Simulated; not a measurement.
# Ag5Ba2LaS6, r2SCAN: a self-consistent calculation at fixed positions

Program: an electronic-structure code (development build), plane waves with its own PAW datasets. The cell is strained, with displaced atoms. It was generated, and needn't be a real material.

## Input

Lengths are in Å, energies in eV and positions fractional. Keys for the starting density, mixing and convergence are left out.

```yaml
crystal:
  lattice:
    - [-0.001784, 4.26906, 0.005063]
    - [7.027719, -2.137463, -0.005802]
    - [0.955262, -0.013774, -11.261843]
  atoms:
    - { symbol: Ag, position: [0.979337, 0.022823, 0.736702] }
    - { symbol: Ag, position: [0.985536, 0.968584, 0.238197] }
    - { symbol: Ag, position: [0.016303, 0.984736, 0.996579] }
    - { symbol: Ba, position: [0.276615, 0.527121, 0.293234] }
    - { symbol: Ba, position: [0.802224, 0.500595, 0.720956] }
    - { symbol: La, position: [0.455143, 0.960209, 0.507281] }
    - { symbol: S, position: [0.251454, 0.320313, 0.886663] }
    - { symbol: S, position: [0.789722, 0.672661, 0.091858] }
    - { symbol: S, position: [0.201297, 0.292028, 0.54474] }
    - { symbol: S, position: [0.838522, 0.729694, 0.455268] }
    - { symbol: Ag, position: [0.393141, 0.725295, 0.95087] }
    - { symbol: Ag, position: [0.685301, 0.329544, 0.044918] }
    - { symbol: S, position: [0.430013, 0.812546, 0.732861] }
    - { symbol: S, position: [0.606822, 0.157532, 0.253864] }
kpoints:
  mp_grid: { grid: [5, 3, 2], shift: [0.5, 0.5, 0.0] }
magnetization:
  spin_polarized: false
scf:
  occupations: { method: fermi_dirac }
  lower_state_search: "off"
hamiltonian:
  pseudopotentials: { kind: paw }
  xc: r2scan
basis:
  ecutwfc: 500
```

## Result

- Free energy: -61664.3288 eV per cell, -4404.5949 eV per atom (its zero depends on the PAW datasets)
- Energy extrapolated to zero smearing: -61664.3287 eV per cell
- Valence electrons: 162
- k-points at the start of the run: 16
- Spin: not polarised

Electrons near each atom are the smooth valence density's integral over a sphere (radii in Å: Ag 1.40, Ba 1.40, La 1.40, S 1.32). The spheres may overlap, only waves up to 11 Å⁻¹ are summed, and the values aren't ionic charges.

| Atom | Electrons |
|---|---|
| Ag 1 | 18.04 |
| Ag 2 | 18.07 |
| Ag 3 | 18.10 |
| Ba 4 | 7.34 |
| Ba 5 | 7.38 |
| La 6 | 8.19 |
| S 7 | 5.33 |
| S 8 | 5.46 |
| S 9 | 5.28 |
| S 10 | 5.43 |
| Ag 11 | 18.08 |
| Ag 12 | 18.02 |
| S 13 | 5.51 |
| S 14 | 5.36 |

Long-wave Fourier components of the smooth valence density, as the integral over the cell of the density times exp(-iG·r), in electrons:

| h k l | d, Å | Re | Im |
|---|---|---|---|
| 0 0 1 | 11.261 | 36.6 | 2.09 |
| 0 1 0 | 7.001 | 31.7 | 8.38 |
| 0 1 1 | 6.186 | -3.37 | 2.01 |
| 0 1 -1 | 5.731 | 3.07 | 0.38 |
| 0 0 2 | 5.631 | 8.14 | -3.89 |
| 0 1 2 | 4.582 | -25.6 | 0.21 |
| 0 1 -2 | 4.216 | -0.49 | 5.85 |
| 1 -1 0 | 4.084 | 26.1 | 0.87 |
| 1 0 0 | 4.083 | 19.7 | 4.61 |
| 1 -1 -1 | 3.873 | 14.4 | -3.30 |
| 1 0 1 | 3.866 | 8.39 | 4.69 |
| 1 0 -1 | 3.811 | -5.62 | 6.10 |
| 1 -1 1 | 3.807 | -6.54 | -3.40 |
| 0 0 3 | 3.754 | 27.6 | 1.36 |

This state isn't known to be the ground state.
